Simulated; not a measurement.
# As2Cs2H4O8, a composed functional: a self-consistent calculation at fixed positions

Program: an electronic-structure code (development build), plane waves with its own PAW datasets. The cell is strained, with displaced atoms. It was generated, and needn't be a real material.

## Input

Lengths are in Å, energies in eV and positions fractional. Keys for the starting density, mixing and convergence are left out.

```yaml
crystal:
  lattice:
    - [-0.160917, 5.433711, 3.983823]
    - [0.028101, -5.479244, 4.048061]
    - [5.97098, -0.075258, -4.113116]
  atoms:
    - { symbol: As, position: [0.009738, 0.010599, 0.996621] }
    - { symbol: As, position: [0.772239, 0.258025, 0.503152] }
    - { symbol: Cs, position: [0.476846, 0.48269, 0.986311] }
    - { symbol: Cs, position: [0.229102, 0.731771, 0.493321] }
    - { symbol: H, position: [0.022567, 0.650551, 0.934122] }
    - { symbol: H, position: [0.716296, 0.075102, 0.073985] }
    - { symbol: H, position: [0.831367, 0.961689, 0.570769] }
    - { symbol: H, position: [0.374321, 0.246909, 0.423528] }
    - { symbol: O, position: [0.212845, 0.282139, 0.233241] }
    - { symbol: O, position: [0.047855, 0.982323, 0.761813] }
    - { symbol: O, position: [0.725049, 0.277253, 0.25287] }
    - { symbol: O, position: [0.034759, 0.47339, 0.741791] }
    - { symbol: O, position: [0.997592, 0.778548, 0.049355] }
    - { symbol: O, position: [0.719715, 0.978873, 0.947838] }
    - { symbol: O, position: [0.731106, 0.007187, 0.464848] }
    - { symbol: O, position: [0.525032, 0.283214, 0.545159] }
kpoints:
  mp_grid: { grid: [3, 3, 3], shift: [0.5, 0.5, 0.0] }
magnetization:
  spin_polarized: false
scf:
  occupations: { method: fermi_dirac }
  lower_state_search: "off"
hamiltonian:
  pseudopotentials: { kind: paw }
  xc: { exchange: r2scan, correlation: pbesol }
basis:
  ecutwfc: 500
```

## Result

- Free energy: -25756.8313 eV per cell, -1609.8020 eV per atom (its zero depends on the PAW datasets)
- Energy extrapolated to zero smearing: -25756.8313 eV per cell
- Valence electrons: 100
- k-points at the start of the run: 14
- Spin: not polarised

Electrons near each atom are the smooth valence density's integral over a sphere (radii in Å: As 1.40, Cs 1.40, H 0.66, O 0.95). The spheres may overlap, only waves up to 11 Å⁻¹ are summed, and the values aren't ionic charges.

| Atom | Electrons |
|---|---|
| As 1 | 15.96 |
| As 2 | 16.60 |
| Cs 3 | 6.70 |
| Cs 4 | 6.70 |
| H 5 | 0.78 |
| H 6 | 1.13 |
| H 7 | 0.92 |
| H 8 | 1.08 |
| O 9 | 5.75 |
| O 10 | 5.71 |
| O 11 | 5.71 |
| O 12 | 5.79 |
| O 13 | 5.88 |
| O 14 | 5.96 |
| O 15 | 6.13 |
| O 16 | 5.92 |

Long-wave Fourier components of the smooth valence density, as its integral over the cell times exp(-iG·r), in electrons:

| h k l | d, Å | Re | Im |
|---|---|---|---|
| 0 0 1 | 5.899 | 0.45 | 1.20 |
| 1 0 -1 | 5.759 | 13.5 | -16.9 |
| 0 1 -1 | 5.712 | 18.1 | 15.2 |
| 0 1 0 | 5.680 | 15.0 | -19.4 |
| 1 0 0 | 5.537 | 19.1 | 14.7 |
| 1 -1 0 | 5.454 | -0.09 | 1.75 |
| 1 -1 -1 | 4.075 | 33.4 | -1.17 |
| 1 1 -1 | 4.014 | -2.21 | 0.13 |
| 1 -1 1 | 3.938 | 32.6 | 0.11 |
| 1 0 -2 | 3.427 | 1.39 | 18.4 |
| 0 1 -2 | 3.375 | 17.7 | -3.15 |
| 1 1 -2 | 3.371 | 27.5 | 16.1 |
| 0 1 1 | 3.356 | 2.48 | 17.3 |
| 1 0 1 | 3.287 | 15.9 | -2.50 |

This state isn't known to be the ground state.
